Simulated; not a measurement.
# Sc2Fe2O6, a composed functional: a self-consistent calculation at fixed positions

Program: an electronic-structure code (development build), plane waves with its own PAW datasets. The cell is a slab in vacuum. It was generated, and needn't be a real material.

## Input

Lengths are in Å, energies in eV and positions fractional. Keys for the starting density, mixing and convergence are left out.

```yaml
crystal:
  lattice:
    - [5.684496, 0.0, 0.0]
    - [-2.670613, 4.503138, 0.0]
    - [0.0, 0.0, 11.581205]
  atoms:
    - { symbol: Sc, position: [0.421613, 0.456036, 0.276598] }
    - { symbol: Sc, position: [0.08335, 0.831838, 0.073622] }
    - { symbol: Fe, position: [0.846415, 0.21434, 0.1828] }
    - { symbol: Fe, position: [0.477083, 0.506973, 0.002277] }
    - { symbol: O, position: [0.044173, 0.472328, 0.359369] }
    - { symbol: O, position: [0.105917, 0.044412, 0.256462] }
    - { symbol: O, position: [0.208396, 0.537569, 0.132619] }
    - { symbol: O, position: [0.69062, 0.462375, 0.161608] }
    - { symbol: O, position: [0.779449, 0.967929, 0.063965] }
    - { symbol: O, position: [0.588072, 0.932425, 0.326747] }
kpoints:
  mp_grid: { grid: [4, 4, 1], shift: [0.0, 0.0, 0.0] }
magnetization:
  spin_polarized: false
scf:
  occupations: { method: fermi_dirac }
  lower_state_search: "off"
hamiltonian:
  pseudopotentials: { kind: paw }
  xc: { exchange: b88, correlation: pbe }
basis:
  ecutwfc: 420
```

## Result

- Free energy: -16662.3331 eV per cell, -1666.2333 eV per atom (its zero depends on the PAW datasets)
- Energy extrapolated to zero smearing: -16662.0358 eV per cell
- Valence electrons: 90
- k-points at the start of the run: 10
- Spin: not polarised

Electrons near each atom are the smooth valence density's integral over a sphere (radii in Å: Sc 1.40, Fe 1.40, O 0.95). The spheres may overlap, only waves up to 11 Å⁻¹ are summed, and the values aren't ionic charges.

| Atom | Electrons |
|---|---|
| Sc 1 | 9.76 |
| Sc 2 | 9.46 |
| Fe 3 | 16.12 |
| Fe 4 | 15.08 |
| O 5 | 5.27 |
| O 6 | 5.52 |
| O 7 | 5.61 |
| O 8 | 5.63 |
| O 9 | 5.59 |
| O 10 | 5.35 |

Long-wave Fourier components of the smooth valence density, as the integral over the cell of the density times exp(-iG·r), in electrons:

| h k l | d, Å | Re | Im |
|---|---|---|---|
| 0 0 1 | 11.581 | 35.0 | -56.9 |
| 0 0 2 | 5.791 | -7.22 | -19.6 |
| 1 0 0 | 4.889 | -0.48 | 4.28 |
| 1 -1 0 | 4.724 | 9.56 | 15.4 |
| 1 0 1 | 4.504 | 1.40 | -3.46 |
| 1 0 -1 | 4.504 | -8.24 | 10.2 |
| 0 1 0 | 4.503 | -14.4 | -6.76 |
| 1 -1 1 | 4.374 | 24.6 | 2.73 |
| 1 -1 -1 | 4.374 | 1.38 | -1.54 |
| 0 1 1 | 4.197 | -18.4 | 6.37 |
| 0 1 -1 | 4.197 | 2.62 | -1.63 |
| 0 0 3 | 3.860 | 8.40 | -2.62 |
| 1 0 2 | 3.736 | -0.32 | -14.5 |
| 1 0 -2 | 3.736 | -16.6 | 7.05 |

This state isn't known to be the ground state. Spin polarisation was switched off, and a magnetic state may lie much lower.
